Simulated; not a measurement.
# Mn2O6Bi2, r2SCAN: a self-consistent calculation at fixed positions

Program: an electronic-structure code (development build), plane waves with its own PAW datasets. The cell is a known structure type with other elements put in, at an estimated volume. It was generated, and needn't be a real material.

## Input

Lengths are in Å, energies in eV and positions fractional. Keys for the starting density, mixing and convergence are left out.

```yaml
crystal:
  lattice:
    - [4.05866769, 0.0, 0.0]
    - [0.0, 4.05866769, 0.0]
    - [0.0, 0.0, 8.11733537]
  atoms:
    - { symbol: Mn, position: [0.0, 0.0, 0.0], spin: 4.0 }
    - { symbol: Mn, position: [0.0, 0.0, 0.5], spin: 4.0 }
    - { symbol: O, position: [0.5, 0.0, 0.0] }
    - { symbol: O, position: [0.5, 0.0, 0.5] }
    - { symbol: O, position: [0.0, 0.5, 0.0] }
    - { symbol: O, position: [0.0, 0.5, 0.5] }
    - { symbol: O, position: [0.0, 0.0, 0.25] }
    - { symbol: O, position: [0.0, 0.0, 0.75] }
    - { symbol: Bi, position: [0.5, 0.5, 0.25] }
    - { symbol: Bi, position: [0.5, 0.5, 0.75] }
kpoints:
  mp_grid: { grid: [5, 5, 3], shift: [0.5, 0.5, 0.5] }
magnetization:
  spin_polarized: true
scf:
  occupations: { method: fermi_dirac }
hamiltonian:
  pseudopotentials: { kind: paw }
  xc: r2scan
basis:
  ecutwfc: 500
```

## Result

- Free energy: -36040.1553 eV per cell, -3604.0155 eV per atom (its zero depends on the PAW datasets)
- Energy extrapolated to zero smearing: -36040.1327 eV per cell
- Valence electrons: 96
- k-points at the start of the run: 12
- Spin: collinear
- Total spin moment of the cell: about 7.9 μB

Electrons near each atom are the smooth valence density's integral over a sphere (radii in Å: Mn 1.40, O 0.95, Bi 1.40). The spheres may overlap, only waves up to 11 Å⁻¹ are summed, and the values aren't ionic charges. The spin moments are the program's own, from other spheres that don't overlap.

| Atom | Electrons | Spin moment, μB |
|---|---|---|
| Mn 1 | 14.74 | 3.44 |
| Mn 2 | 14.74 | 3.44 |
| O 3 | 5.62 | 0.00 |
| O 4 | 5.62 | 0.00 |
| O 5 | 5.62 | 0.00 |
| O 6 | 5.62 | 0.00 |
| O 7 | 5.61 | -0.01 |
| O 8 | 5.61 | -0.01 |
| Bi 9 | 12.27 | 0.04 |
| Bi 10 | 12.27 | 0.04 |

Long-wave Fourier components of the smooth valence density, as the integral over the cell of the density times exp(-iG·r), in electrons:

| h k l | d, Å | Re | Im |
|---|---|---|---|
| 0 1 0 | 4.059 | 14.1 | 0.00 |
| 1 0 0 | 4.059 | 14.1 | 0.00 |
| 0 0 2 | 4.059 | 14.1 | 0.00 |
| 1 1 0 | 2.870 | 25.9 | 0.00 |
| 1 -1 0 | 2.870 | 25.9 | 0.00 |
| 0 1 2 | 2.870 | 25.9 | 0.00 |
| 0 1 -2 | 2.870 | 25.9 | 0.00 |
| 1 0 2 | 2.870 | 25.9 | 0.00 |
| 1 0 -2 | 2.870 | 25.9 | 0.00 |
| 1 1 2 | 2.343 | -16.2 | 0.00 |
| 1 1 -2 | 2.343 | -16.2 | 0.00 |
| 1 -1 2 | 2.343 | -16.2 | 0.00 |
| 1 -1 -2 | 2.343 | -16.2 | 0.00 |
| 0 2 0 | 2.029 | 42.8 | 0.00 |

This state isn't known to be the ground state.
